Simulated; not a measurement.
# Pd4Na2, r2SCAN: a self-consistent calculation at fixed positions

Program: an electronic-structure code (development build), plane waves with its own PAW datasets. The cell is a known structure type with other elements put in, then strained and with its atoms displaced. It was generated, and needn't be a real material.

## Input

Lengths are in Å, energies in eV and positions fractional. Keys for the starting density, mixing and convergence are left out.

```yaml
crystal:
  lattice:
    - [-0.002387, 3.590972, 3.605855]
    - [3.605513, -0.003927, 3.607396]
    - [3.603351, 3.590349, -0.001764]
  atoms:
    - { symbol: Pd, position: [0.469768, 0.490725, 0.517675] }
    - { symbol: Pd, position: [0.93944, 0.516447, 0.524519] }
    - { symbol: Pd, position: [0.457212, 0.553179, 0.920301] }
    - { symbol: Pd, position: [0.484418, 0.058447, 0.393528] }
    - { symbol: Na, position: [0.153728, 0.103354, 0.134308] }
    - { symbol: Na, position: [0.842759, 0.833217, 0.931338] }
kpoints:
  mp_grid: { grid: [4, 4, 4], shift: [0.5, 0.5, 0.5] }
magnetization:
  spin_polarized: false
scf:
  occupations: { method: fermi_dirac }
  lower_state_search: "off"
hamiltonian:
  pseudopotentials: { kind: paw }
  xc: r2scan
basis:
  ecutwfc: 500
```

## Result

- Free energy: -30918.4467 eV per cell, -5153.0745 eV per atom (its zero depends on the PAW datasets)
- Energy extrapolated to zero smearing: -30918.3966 eV per cell
- Valence electrons: 90
- k-points at the start of the run: 32
- Spin: not polarised

Electrons near each atom are the smooth valence density's integral over a sphere (radii in Å: Pd 1.40, Na 1.40). The spheres may overlap, only waves up to 11 Å⁻¹ are summed, and the values aren't ionic charges.

| Atom | Electrons |
|---|---|
| Pd 1 | 17.79 |
| Pd 2 | 17.68 |
| Pd 3 | 17.93 |
| Pd 4 | 17.60 |
| Na 5 | 8.57 |
| Na 6 | 8.58 |

Long-wave Fourier components of the smooth valence density, as its integral over the cell times exp(-iG·r), in electrons:

| h k l | d, Å | Re | Im |
|---|---|---|---|
| 0 1 0 | 4.162 | -18.8 | 2.17 |
| 1 0 0 | 4.160 | -20.3 | -2.49 |
| 0 0 1 | 4.159 | -15.1 | -0.75 |
| 1 1 1 | 4.156 | 14.4 | 11.3 |
| 1 1 0 | 3.607 | -2.99 | 1.53 |
| 0 1 1 | 3.606 | 1.51 | -10.2 |
| 1 0 1 | 3.593 | -0.28 | -1.80 |
| 1 0 -1 | 2.550 | 10.9 | -2.75 |
| 1 2 1 | 2.550 | -11.9 | -1.42 |
| 0 1 -1 | 2.547 | 19.1 | 23.1 |
| 1 -1 0 | 2.547 | 12.3 | -4.55 |
| 2 1 1 | 2.544 | -9.88 | -3.36 |
| 1 1 2 | 2.543 | -10.9 | 2.37 |
| 1 2 0 | 2.175 | -23.4 | 3.16 |

This state isn't known to be the ground state.
